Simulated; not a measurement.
# Br4Ru, HSE06: a self-consistent calculation at fixed positions

Program: an electronic-structure code (development build), plane waves with its own PAW datasets. The cell is a known structure type with other elements put in, then strained and with its atoms displaced. It was generated, and needn't be a real material.

## Input

Lengths are in Å, energies in eV and positions fractional. Keys for the starting density, mixing and convergence are left out.

```yaml
crystal:
  lattice:
    - [4.062069, 4.402449, -0.054959]
    - [4.126027, -4.463358, -0.166298]
    - [0.099341, -0.047606, -3.927237]
  atoms:
    - { symbol: Br, position: [0.188946, 0.809026, 0.483591] }
    - { symbol: Br, position: [0.806095, 0.207546, 0.481786] }
    - { symbol: Ru, position: [0.998709, 0.009395, 0.004808] }
    - { symbol: Br, position: [0.281642, 0.281572, 0.001295] }
    - { symbol: Br, position: [0.710912, 0.722146, 0.005406] }
kpoints:
  mp_grid: { grid: [2, 2, 3], shift: [0, 0, 0] }
magnetization:
  spin_polarized: false
scf:
  occupations: { method: methfessel_paxton, width: 0.0187 }
hamiltonian:
  pseudopotentials: { kind: paw }
  xc: hse06
basis:
  ecutwfc: 420
```

## Result

The hybrid ran on the mesh above. Its free energy and density were then corrected to a 3×3×5 mesh, by adding the change that a PBE run showed between the two meshes.

- Free energy: -17020.9168 eV per cell, -3404.1834 eV per atom (its zero depends on the PAW datasets)
- Valence electrons: 44
- k-points at the start of the run: 8
- Spin: not polarised

Electrons near each atom are the smooth valence density's integral over a sphere (radii in Å: Br 1.40, Ru 1.40). The spheres may overlap, only waves up to 11 Å⁻¹ are summed, and the values aren't ionic charges.

| Atom | Electrons |
|---|---|
| Br 1 | 6.05 |
| Br 2 | 6.04 |
| Ru 3 | 15.06 |
| Br 4 | 6.15 |
| Br 5 | 6.09 |

Long-wave Fourier components of the smooth valence density, as its integral over the cell times exp(-iG·r), in electrons:

| h k l | d, Å | Re | Im |
|---|---|---|---|
| 0 1 0 | 6.052 | 15.2 | -0.95 |
| 1 0 0 | 5.970 | 15.3 | 0.14 |
| 1 -1 0 | 4.432 | 14.4 | 0.67 |
| 1 1 0 | 4.090 | 12.3 | -1.02 |
| 0 0 1 | 3.922 | 11.4 | -1.45 |
| 0 1 1 | 3.377 | 7.10 | -1.01 |
| 1 0 1 | 3.311 | 6.62 | -0.54 |
| 1 0 -1 | 3.246 | 6.35 | 0.55 |
| 0 1 -1 | 3.212 | 6.92 | 0.01 |
| 0 2 0 | 3.026 | -0.32 | -0.55 |
| 2 0 0 | 2.985 | 0.38 | -0.23 |
| 1 -1 -1 | 2.973 | 18.9 | 1.03 |
| 1 1 1 | 2.907 | -0.97 | -1.14 |
| 1 -1 1 | 2.903 | 18.8 | 1.15 |

This state isn't known to be the ground state.
